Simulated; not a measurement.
# Cs2YCl6NaBr, r2SCAN: a self-consistent calculation at fixed positions

Program: an electronic-structure code (development build), plane waves with its own PAW datasets. The cell is a crystal's, with a point defect. It was generated, and needn't be a real material.

## Input

Lengths are in Å, energies in eV and positions fractional. Keys for the starting density, mixing and convergence are left out.

```yaml
crystal:
  lattice:
    - [-0.000134, 5.645047, 5.645145]
    - [5.644812, -3.3e-05, 5.645043]
    - [5.644633, 5.644767, 0.000146]
  atoms:
    - { symbol: Cs, position: [0.252415, 0.255803, 0.243473] }
    - { symbol: Cs, position: [0.758115, 0.733281, 0.759827] }
    - { symbol: "Y", position: [0.971952, 0.010746, 0.004637] }
    - { symbol: Cl, position: [0.768619, 0.239545, 0.251313] }
    - { symbol: Cl, position: [0.229655, 0.743036, 0.243372] }
    - { symbol: Cl, position: [0.245144, 0.743639, 0.751621] }
    - { symbol: Cl, position: [0.769852, 0.247643, 0.757857] }
    - { symbol: Cl, position: [0.239694, 0.247832, 0.765535] }
    - { symbol: Cl, position: [0.726814, 0.761081, 0.255648] }
    - { symbol: Na, position: [0.51394, 0.516426, 0.485192] }
    - { symbol: Br, position: [0.951481, 0.302434, 0.023821] }
kpoints:
  mp_grid: { grid: [3, 3, 3], shift: [0.0, 0.0, 0.0] }
magnetization:
  spin_polarized: false
scf:
  occupations: { method: gaussian, width: 0.0113 }
  lower_state_search: "off"
hamiltonian:
  pseudopotentials: { kind: paw }
  xc: r2scan
total_charge: -1
basis:
  ecutwfc: 500
```

## Result

- Free energy: -26017.6790 eV per cell, -2365.2435 eV per atom (its zero depends on the PAW datasets)
- Energy extrapolated to zero smearing: -26017.6786 eV per cell
- Valence electrons: 88
- k-points at the start of the run: 14
- Spin: not polarised

Electrons near each atom are the smooth valence density's integral over a sphere (radii in Å: Cs 1.40, Y 1.40, Cl 1.28, Na 1.40, Br 1.40). The spheres may overlap, only waves up to 11 Å⁻¹ are summed, and the values aren't ionic charges.

| Atom | Electrons |
|---|---|
| Cs 1 | 6.69 |
| Cs 2 | 6.71 |
| Y 3 | 9.25 |
| Cl 4 | 7.05 |
| Cl 5 | 6.23 |
| Cl 6 | 6.22 |
| Cl 7 | 6.28 |
| Cl 8 | 6.39 |
| Cl 9 | 6.25 |
| Na 10 | 8.24 |
| Br 11 | 7.76 |

Long-wave Fourier components of the smooth valence density, as its integral over the cell times exp(-iG·r), in electrons:

| h k l | d, Å | Re | Im |
|---|---|---|---|
| 1 0 0 | 6.518 | 8.41 | 3.77 |
| 0 1 0 | 6.518 | -1.41 | -4.98 |
| 1 1 1 | 6.518 | 1.12 | -3.89 |
| 0 0 1 | 6.518 | 8.22 | -1.78 |
| 1 1 0 | 5.645 | 15.3 | -6.37 |
| 1 0 1 | 5.645 | 20.8 | 2.56 |
| 0 1 1 | 5.645 | 13.2 | -7.33 |
| 2 1 1 | 3.992 | 14.2 | -5.87 |
| 1 -1 0 | 3.992 | 11.1 | 7.03 |
| 1 2 1 | 3.992 | 9.92 | 0.91 |
| 1 0 -1 | 3.991 | 17.7 | 0.50 |
| 0 1 -1 | 3.991 | 12.7 | -5.53 |
| 1 1 2 | 3.991 | 12.8 | -4.55 |
| 2 1 0 | 3.404 | 4.13 | 0.20 |

This state isn't known to be the ground state.
